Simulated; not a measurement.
# VGa7N8, PBE +U: a self-consistent calculation at fixed positions

Program: an electronic-structure code (development build), plane waves with its own PAW datasets. The cell is a crystal's, with a point defect. It was generated, and needn't be a real material.

## Input

Lengths are in Å, energies in eV and positions fractional. Keys for the starting density, mixing and convergence are left out.

```yaml
crystal:
  lattice:
    - [0.0, 4.46699987, 4.46699987]
    - [4.46699987, 0.0, 4.46699987]
    - [4.46699987, 4.46699987, 0.0]
  atoms:
    - { symbol: V, position: [0.0, 0.0, 0.0], spin: 2.0 }
    - { symbol: Ga, position: [0.0, 0.0, 0.5] }
    - { symbol: Ga, position: [0.0, 0.5, 0.0] }
    - { symbol: Ga, position: [0.0, 0.5, 0.5] }
    - { symbol: Ga, position: [0.5, 0.0, 0.0] }
    - { symbol: Ga, position: [0.5, 0.0, 0.5] }
    - { symbol: Ga, position: [0.5, 0.5, 0.0] }
    - { symbol: Ga, position: [0.5, 0.5, 0.5] }
    - { symbol: "N", position: [0.132186813, 0.132186813, 0.132186813] }
    - { symbol: "N", position: [0.132186813, 0.132186813, 0.603439561] }
    - { symbol: "N", position: [0.132186813, 0.603439561, 0.132186813] }
    - { symbol: "N", position: [0.125, 0.625, 0.625] }
    - { symbol: "N", position: [0.603439561, 0.132186813, 0.132186813] }
    - { symbol: "N", position: [0.625, 0.125, 0.625] }
    - { symbol: "N", position: [0.625, 0.625, 0.125] }
    - { symbol: "N", position: [0.625, 0.625, 0.625] }
kpoints:
  mp_grid: { grid: [4, 4, 4], shift: [0.0, 0.0, 0.0] }
magnetization:
  spin_polarized: true
scf:
  occupations: { method: fermi_dirac }
hamiltonian:
  pseudopotentials: { kind: paw }
  xc: pbe
  hubbard:
    projectors: all-electron-ortho-atomic
    sites: [{ species: V, l: d, u_eff: 2.02 }]
basis:
  ecutwfc: 420
```

## Result

- Free energy: -32470.0550 eV per cell, -2029.3784 eV per atom (its zero depends on the PAW datasets)
- Energy extrapolated to zero smearing: -32470.0547 eV per cell
- Valence electrons: 144
- k-points at the start of the run: 8
- Spin: collinear
- Total spin moment of the cell: about 2.0 μB

Electrons near each atom are the smooth valence density's integral over a sphere (radii in Å: V 1.40, Ga 1.40, N 1.02). The spheres may overlap, only waves up to 11 Å⁻¹ are summed, and the values aren't ionic charges. The spin moments are the program's own, from other spheres that don't overlap.

| Atom | Electrons | Spin moment, μB |
|---|---|---|
| V 1 | 12.62 | 1.56 |
| Ga 2 | 13.22 | 0.00 |
| Ga 3 | 13.22 | 0.00 |
| Ga 4 | 13.22 | 0.00 |
| Ga 5 | 13.22 | 0.00 |
| Ga 6 | 13.22 | 0.00 |
| Ga 7 | 13.22 | 0.00 |
| Ga 8 | 13.13 | 0.00 |
| N 9 | 5.08 | -0.02 |
| N 10 | 5.08 | -0.02 |
| N 11 | 5.08 | -0.02 |
| N 12 | 5.03 | 0.00 |
| N 13 | 5.08 | -0.02 |
| N 14 | 5.03 | 0.00 |
| N 15 | 5.03 | 0.00 |
| N 16 | 5.03 | 0.00 |

Eigenvalues of the Hubbard occupation matrices (spin up; spin down):

- V 1 3d: 0.26 0.26 0.26 0.98 0.98; 0.06 0.06 0.19 0.19 0.19

Long-wave Fourier components of the smooth valence density, as its integral over the cell times exp(-iG·r), in electrons:

| h k l | d, Å | Re | Im |
|---|---|---|---|
| 0 0 1 | 5.158 | -1.14 | -0.91 |
| 0 1 0 | 5.158 | -1.14 | -0.91 |
| 1 0 0 | 5.158 | -1.14 | -0.91 |
| 1 1 1 | 5.158 | -1.14 | 0.91 |
| 0 1 1 | 4.467 | -1.97 | 0.00 |
| 1 0 1 | 4.467 | -1.97 | 0.00 |
| 1 1 0 | 4.467 | -1.97 | 0.00 |
| 0 1 -1 | 3.159 | -0.52 | 0.00 |
| 1 0 -1 | 3.159 | -0.52 | 0.00 |
| 1 1 2 | 3.159 | -0.52 | 0.00 |
| 1 -1 0 | 3.159 | -0.52 | 0.00 |
| 1 2 1 | 3.159 | -0.52 | 0.00 |
| 2 1 1 | 3.159 | -0.52 | 0.00 |
| 0 1 2 | 2.694 | -0.94 | 0.28 |

This state isn't known to be the ground state.
